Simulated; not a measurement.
# LuRbS2, PBE: a self-consistent calculation at fixed positions

Program: an electronic-structure code (development build), plane waves with its own PAW datasets. The cell is a known structure type with other elements put in, at an estimated volume. It was generated, and needn't be a real material.

## Input

Lengths are in Å, energies in eV and positions fractional. Keys for the starting density, mixing and convergence are left out.

```yaml
crystal:
  lattice:
    - [3.98985, 0.0, 0.0]
    - [-1.994925, 3.455319, 0.0]
    - [-1.994925, 1.151773, 7.506273]
  atoms:
    - { symbol: Lu, position: [0.5, 0.5, 0.5] }
    - { symbol: Rb, position: [0.0, 0.0, 0.0] }
    - { symbol: S, position: [0.2309, 0.7691, 0.6927] }
    - { symbol: S, position: [0.7691, 0.2309, 0.3073] }
kpoints:
  mp_grid: { grid: [5, 5, 3], shift: [0.5, 0.5, 0.0] }
magnetization:
  spin_polarized: false
scf:
  occupations: { method: fermi_dirac }
  lower_state_search: "off"
hamiltonian:
  pseudopotentials: { kind: paw }
  xc: pbe
basis:
  ecutwfc: 420
```

## Result

- Free energy: -19811.1696 eV per cell, -4952.7924 eV per atom (its zero depends on the PAW datasets)
- Energy extrapolated to zero smearing: -19811.1696 eV per cell
- Valence electrons: 46
- k-points at the start of the run: 24
- Spin: not polarised

Electrons near each atom are the smooth valence density's integral over a sphere (radii in Å: Lu 1.40, Rb 1.40, S 1.32). The spheres may overlap, only waves up to 11 Å⁻¹ are summed, and the values aren't ionic charges.

| Atom | Electrons |
|---|---|
| Lu 1 | 22.81 |
| Rb 2 | 7.49 |
| S 3 | 5.41 |
| S 4 | 5.41 |

Long-wave Fourier components of the smooth valence density, as its integral over the cell times exp(-iG·r), in electrons:

| h k l | d, Å | Re | Im |
|---|---|---|---|
| 0 0 1 | 7.506 | -19.2 | 0.00 |
| 0 0 2 | 3.753 | 18.9 | 0.00 |
| 1 0 0 | 3.415 | -12.7 | 0.00 |
| 1 -1 -1 | 3.415 | -12.7 | 0.00 |
| 0 1 0 | 3.415 | -12.7 | 0.00 |
| 1 0 -1 | 3.303 | 16.6 | 0.00 |
| 1 -1 0 | 3.303 | 16.6 | 0.00 |
| 0 1 1 | 3.303 | 16.6 | 0.00 |
| 1 -1 -2 | 2.945 | 25.7 | 0.00 |
| 0 1 -1 | 2.945 | 25.7 | 0.00 |
| 1 0 1 | 2.945 | 25.7 | 0.00 |
| 1 0 -2 | 2.741 | -10.0 | 0.00 |
| 1 -1 1 | 2.741 | -10.0 | 0.00 |
| 0 1 2 | 2.741 | -10.0 | 0.00 |

This state isn't known to be the ground state.
